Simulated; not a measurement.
# Li2P2H4O4, PBEsol: a self-consistent calculation at fixed positions

Program: an electronic-structure code (development build), plane waves with its own PAW datasets. The cell is strained, with displaced atoms. It was generated, and needn't be a real material.

## Input

Lengths are in Å, energies in eV and positions fractional. Keys for the starting density, mixing and convergence are left out.

```yaml
crystal:
  lattice:
    - [-0.284146, 5.382782, 0.010159]
    - [4.851159, -2.941677, 0.022627]
    - [2.026956, -0.121574, -6.322396]
  atoms:
    - { symbol: Li, position: [0.236945, 0.990772, 0.015861] }
    - { symbol: Li, position: [0.779046, 0.002247, 0.996109] }
    - { symbol: P, position: [0.803851, 0.610081, 0.727181] }
    - { symbol: P, position: [0.163823, 0.375177, 0.277131] }
    - { symbol: H, position: [0.665579, 0.720967, 0.566327] }
    - { symbol: H, position: [0.948379, 0.269, 0.410123] }
    - { symbol: H, position: [0.354507, 0.314624, 0.421401] }
    - { symbol: H, position: [0.028013, 0.690094, 0.582153] }
    - { symbol: O, position: [0.913848, 0.830511, 0.867546] }
    - { symbol: O, position: [0.08043, 0.154005, 0.131367] }
    - { symbol: O, position: [0.635565, 0.288522, 0.860987] }
    - { symbol: O, position: [0.387274, 0.741676, 0.142437] }
kpoints:
  mp_grid: { grid: [4, 4, 3], shift: [0.5, 0.5, 0.0] }
magnetization:
  spin_polarized: false
scf:
  occupations: { method: fermi_dirac, width: 0.0158 }
  lower_state_search: "off"
hamiltonian:
  pseudopotentials: { kind: paw }
  xc: pbesol
basis:
  ecutwfc: 420
```

## Result

- Free energy: -4196.1425 eV per cell, -349.6785 eV per atom (its zero depends on the PAW datasets)
- Energy extrapolated to zero smearing: -4196.1425 eV per cell
- Valence electrons: 44
- k-points at the start of the run: 24
- Spin: not polarised

Electrons near each atom are the smooth valence density's integral over a sphere (radii in Å: Li 1.40, P 1.39, H 0.66, O 0.95). The spheres may overlap, only waves up to 11 Å⁻¹ are summed, and the values aren't ionic charges.

| Atom | Electrons |
|---|---|
| Li 1 | 3.97 |
| Li 2 | 4.32 |
| P 3 | 7.44 |
| P 4 | 6.49 |
| H 5 | 0.71 |
| H 6 | 0.91 |
| H 7 | 0.70 |
| H 8 | 0.81 |
| O 9 | 5.82 |
| O 10 | 5.78 |
| O 11 | 5.87 |
| O 12 | 5.69 |

Long-wave Fourier components of the smooth valence density, as its integral over the cell times exp(-iG·r), in electrons:

| h k l | d, Å | Re | Im |
|---|---|---|---|
| 0 0 1 | 6.334 | 15.8 | -0.30 |
| 1 -1 0 | 4.815 | 6.40 | -0.28 |
| 0 1 0 | 4.476 | 3.52 | 0.41 |
| 1 0 0 | 4.410 | 5.34 | 1.08 |
| 0 1 1 | 4.311 | 4.93 | -1.15 |
| 1 -1 -1 | 4.179 | -13.9 | -0.81 |
| 1 0 1 | 3.889 | -13.3 | 0.39 |
| 1 -1 1 | 3.561 | 15.7 | -0.28 |
| 1 0 -1 | 3.398 | 14.1 | 0.22 |
| 0 1 -1 | 3.230 | 9.98 | 1.47 |
| 0 0 2 | 3.167 | -0.72 | -0.06 |
| 0 1 2 | 3.050 | 9.42 | -1.48 |
| 1 -1 -2 | 2.872 | -8.43 | -0.14 |
| 1 -2 -1 | 2.798 | -1.35 | 0.37 |

This state isn't known to be the ground state.
